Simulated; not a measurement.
# Ni2C2O6, PBE +U: a self-consistent calculation at fixed positions

Program: an electronic-structure code (development build), plane waves with its own PAW datasets. The cell is a known structure type with other elements put in, then strained and with its atoms displaced. It was generated, and needn't be a real material.

## Input

Lengths are in Å, energies in eV and positions fractional. Keys for the starting density, mixing and convergence are left out.

```yaml
crystal:
  lattice:
    - [4.595167, 0.044745, -0.014278]
    - [-2.258833, 3.909159, 0.041004]
    - [-0.04111, -2.57918, 4.839999]
  atoms:
    - { symbol: Ni, position: [0.025176, 0.031024, 0.028854], spin: 2.0 }
    - { symbol: Ni, position: [0.478229, 0.009882, 0.490488], spin: -2.0 }
    - { symbol: C, position: [0.256408, 0.483849, 0.73587] }
    - { symbol: C, position: [0.716153, 0.471704, 0.251409] }
    - { symbol: O, position: [0.913747, 0.195278, 0.752903] }
    - { symbol: O, position: [0.512097, 0.505657, 0.747128] }
    - { symbol: O, position: [0.252514, 0.784639, 0.732235] }
    - { symbol: O, position: [0.03429, 0.774455, 0.250823] }
    - { symbol: O, position: [0.42886, 0.509846, 0.245467] }
    - { symbol: O, position: [0.750502, 0.249477, 0.30196] }
kpoints:
  mp_grid: { grid: [5, 5, 4], shift: [0.5, 0.5, 0.5] }
magnetization:
  spin_polarized: true
scf:
  occupations: { method: cold, width: 0.0128 }
hamiltonian:
  pseudopotentials: { kind: paw }
  xc: pbe
  hubbard:
    sites: [{ species: Ni, l: d, u_eff: 2.09 }]
    projectors: all-electron-ortho-atomic
basis:
  ecutwfc: 420
```

## Result

- Free energy: -15578.0256 eV per cell, -1557.8026 eV per atom (its zero depends on the PAW datasets)
- Energy extrapolated to zero smearing: -15578.0256 eV per cell
- Valence electrons: 80
- k-points at the start of the run: 50
- Spin: collinear
- Total spin moment of the cell: about 0.0 μB

Electrons near each atom are the smooth valence density's integral over a sphere (radii in Å: Ni 1.38, C 1.06, O 0.95). The spheres may overlap, only waves up to 11 Å⁻¹ are summed, and the values aren't ionic charges. The spin moments are the program's own, from other spheres that don't overlap.

| Atom | Electrons | Spin moment, μB |
|---|---|---|
| Ni 1 | 17.63 | 1.53 |
| Ni 2 | 18.23 | -1.52 |
| C 3 | 5.79 | 0.00 |
| C 4 | 5.36 | 0.00 |
| O 5 | 5.73 | 0.00 |
| O 6 | 6.23 | -0.01 |
| O 7 | 5.88 | 0.00 |
| O 8 | 5.84 | 0.00 |
| O 9 | 5.86 | 0.01 |
| O 10 | 6.10 | -0.01 |

Long-wave Fourier components of the smooth valence density, as the integral over the cell of the density times exp(-iG·r), in electrons:

| h k l | d, Å | Re | Im |
|---|---|---|---|
| 0 0 1 | 4.862 | -2.73 | -3.45 |
| 1 0 0 | 3.862 | -0.98 | -4.75 |
| 1 -1 0 | 3.811 | -1.16 | -1.22 |
| 0 1 -1 | 3.779 | 0.11 | 0.56 |
| 1 0 -1 | 3.503 | 20.7 | 1.29 |
| 0 1 0 | 3.485 | 17.6 | -3.67 |
| 1 -1 1 | 3.441 | 19.3 | 1.69 |
| 1 0 1 | 2.699 | 31.0 | -3.21 |
| 1 -1 -1 | 2.693 | 35.4 | 4.59 |
| 0 1 -2 | 2.651 | 30.0 | -1.47 |
| 0 0 2 | 2.431 | -1.64 | -1.81 |
| 0 1 1 | 2.362 | -0.86 | -2.28 |
| 1 0 -2 | 2.354 | 3.93 | 2.59 |
| 1 -1 2 | 2.327 | 0.29 | -10.1 |

This state isn't known to be the ground state.
